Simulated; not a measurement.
# Ni2PrP2, r2SCAN: a self-consistent calculation at fixed positions

Program: an electronic-structure code (development build), plane waves with its own PAW datasets. The cell is a known structure type with other elements put in, at an estimated volume. It was generated, and needn't be a real material.

## Input

Lengths are in Å, energies in eV and positions fractional. Keys for the starting density, mixing and convergence are left out.

```yaml
crystal:
  lattice:
    - [0.0, 3.972751, 0.0]
    - [3.972751, 0.0, 0.0]
    - [1.986375, 1.986375, -4.765983]
  atoms:
    - { symbol: Ni, position: [0.75, 0.25, 0.5] }
    - { symbol: Ni, position: [0.25, 0.75, 0.5] }
    - { symbol: Pr, position: [0.0, 0.0, 0.0] }
    - { symbol: P, position: [0.375, 0.375, 0.25] }
    - { symbol: P, position: [0.625, 0.625, 0.75] }
kpoints:
  mp_grid: { grid: [5, 5, 4], shift: [0.0, 0.0, 0.0] }
magnetization:
  spin_polarized: false
scf:
  occupations: { method: fermi_dirac }
  lower_state_search: standard
hamiltonian:
  pseudopotentials: { kind: paw }
  xc: r2scan
basis:
  ecutwfc: 500
```

## Result

- Free energy: -20161.7489 eV per cell, -4032.3498 eV per atom (its zero depends on the PAW datasets)
- Energy extrapolated to zero smearing: -20161.5966 eV per cell
- Valence electrons: 59
- k-points at the start of the run: 33
- Spin: not polarised

Electrons near each atom are the smooth valence density's integral over a sphere (radii in Å: Ni 1.38, Pr 1.40, P 1.39). The spheres may overlap, only waves up to 11 Å⁻¹ are summed, and the values aren't ionic charges.

| Atom | Electrons |
|---|---|
| Ni 1 | 18.00 |
| Ni 2 | 18.00 |
| Pr 3 | 10.48 |
| P 4 | 4.90 |
| P 5 | 4.90 |

Long-wave Fourier components of the smooth valence density, as its integral over the cell times exp(-iG·r), in electrons:

| h k l | d, Å | Re | Im |
|---|---|---|---|
| 0 0 1 | 4.766 | -23.0 | 0.00 |
| 0 1 0 | 3.667 | 3.59 | 0.00 |
| 0 1 1 | 3.667 | 3.59 | 0.00 |
| 1 0 0 | 3.667 | 3.59 | 0.00 |
| 1 0 1 | 3.667 | 3.59 | 0.00 |
| 1 -1 0 | 2.809 | -18.5 | 0.00 |
| 1 1 1 | 2.809 | -18.5 | 0.00 |
| 0 1 2 | 2.481 | 5.51 | 0.00 |
| 0 1 -1 | 2.481 | 5.51 | 0.00 |
| 1 0 2 | 2.481 | 5.51 | 0.00 |
| 1 0 -1 | 2.481 | 5.51 | 0.00 |
| 1 1 0 | 2.420 | 28.0 | 0.00 |
| 1 -1 1 | 2.420 | 28.0 | 0.00 |
| 1 -1 -1 | 2.420 | 28.0 | 0.00 |

This state isn't known to be the ground state.
